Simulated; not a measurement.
# InNd3, PBE: a self-consistent calculation at fixed positions

Program: an electronic-structure code (development build), plane waves with its own PAW datasets. The cell matches entry 1538085 of the Crystallography Open Database, at 0.972 times its volume per atom.

## Input

Lengths are in Å, energies in eV and positions fractional. Keys for the starting density, mixing and convergence are left out.

```yaml
crystal:
  lattice:
    - [4.89298479, 0.0, 0.0]
    - [0.0, 4.89298479, 0.0]
    - [0.0, 0.0, 4.89298479]
  atoms:
    - { symbol: In, position: [0.0, 0.0, 0.0] }
    - { symbol: Nd, position: [0.0, 0.5, 0.5], spin: 3.0 }
    - { symbol: Nd, position: [0.5, 0.0, 0.5], spin: 3.0 }
    - { symbol: Nd, position: [0.5, 0.5, 0.0], spin: 3.0 }
kpoints:
  mp_grid: { grid: [4, 4, 4], shift: [0.0, 0.0, 0.0] }
magnetization:
  spin_polarized: true
scf:
  occupations: { method: gaussian, width: 0.0131 }
hamiltonian:
  pseudopotentials: { kind: paw }
  xc: pbe
basis:
  ecutwfc: 420
```

## Result

- Free energy: -27591.8696 eV per cell, -6897.9674 eV per atom (its zero depends on the PAW datasets)
- Energy extrapolated to zero smearing: -27591.8695 eV per cell
- Valence electrons: 55
- k-points at the start of the run: 36 (the crystal's symmetry wasn't imposed)
- Spin: collinear
- Total spin moment of the cell: about 11.7 μB

Electrons near each atom are the smooth valence density's integral over a sphere (radii in Å: In 1.40, Nd 1.40). The spheres may overlap, only waves up to 11 Å⁻¹ are summed, and the values aren't ionic charges. The spin moments are the program's own, from other spheres that don't overlap.

| Atom | Electrons | Spin moment, μB |
|---|---|---|
| In 1 | 11.54 | -0.04 |
| Nd 2 | 11.66 | 3.65 |
| Nd 3 | 11.66 | 3.65 |
| Nd 4 | 11.66 | 3.65 |

Long-wave Fourier components of the smooth valence density, as its integral over the cell times exp(-iG·r), in electrons:

| h k l | d, Å | Re | Im |
|---|---|---|---|
| 0 0 1 | 4.893 | 0.22 | 0.00 |
| 0 1 0 | 4.893 | 0.22 | 0.00 |
| 1 0 0 | 4.893 | 0.22 | 0.00 |
| 0 1 1 | 3.460 | 0.86 | 0.00 |
| 0 1 -1 | 3.460 | 0.86 | 0.00 |
| 1 0 1 | 3.460 | 0.86 | 0.00 |
| 1 0 -1 | 3.460 | 0.86 | 0.00 |
| 1 1 0 | 3.460 | 0.86 | 0.00 |
| 1 -1 0 | 3.460 | 0.86 | 0.00 |
| 1 1 1 | 2.825 | 25.3 | 0.00 |
| 1 1 -1 | 2.825 | 25.3 | 0.00 |
| 1 -1 1 | 2.825 | 25.3 | 0.00 |
| 1 -1 -1 | 2.825 | 25.3 | 0.00 |
| 0 0 2 | 2.446 | 20.8 | 0.00 |

This state isn't known to be the ground state. An open f shell has many self-consistent states, and a run often ends in a higher one.
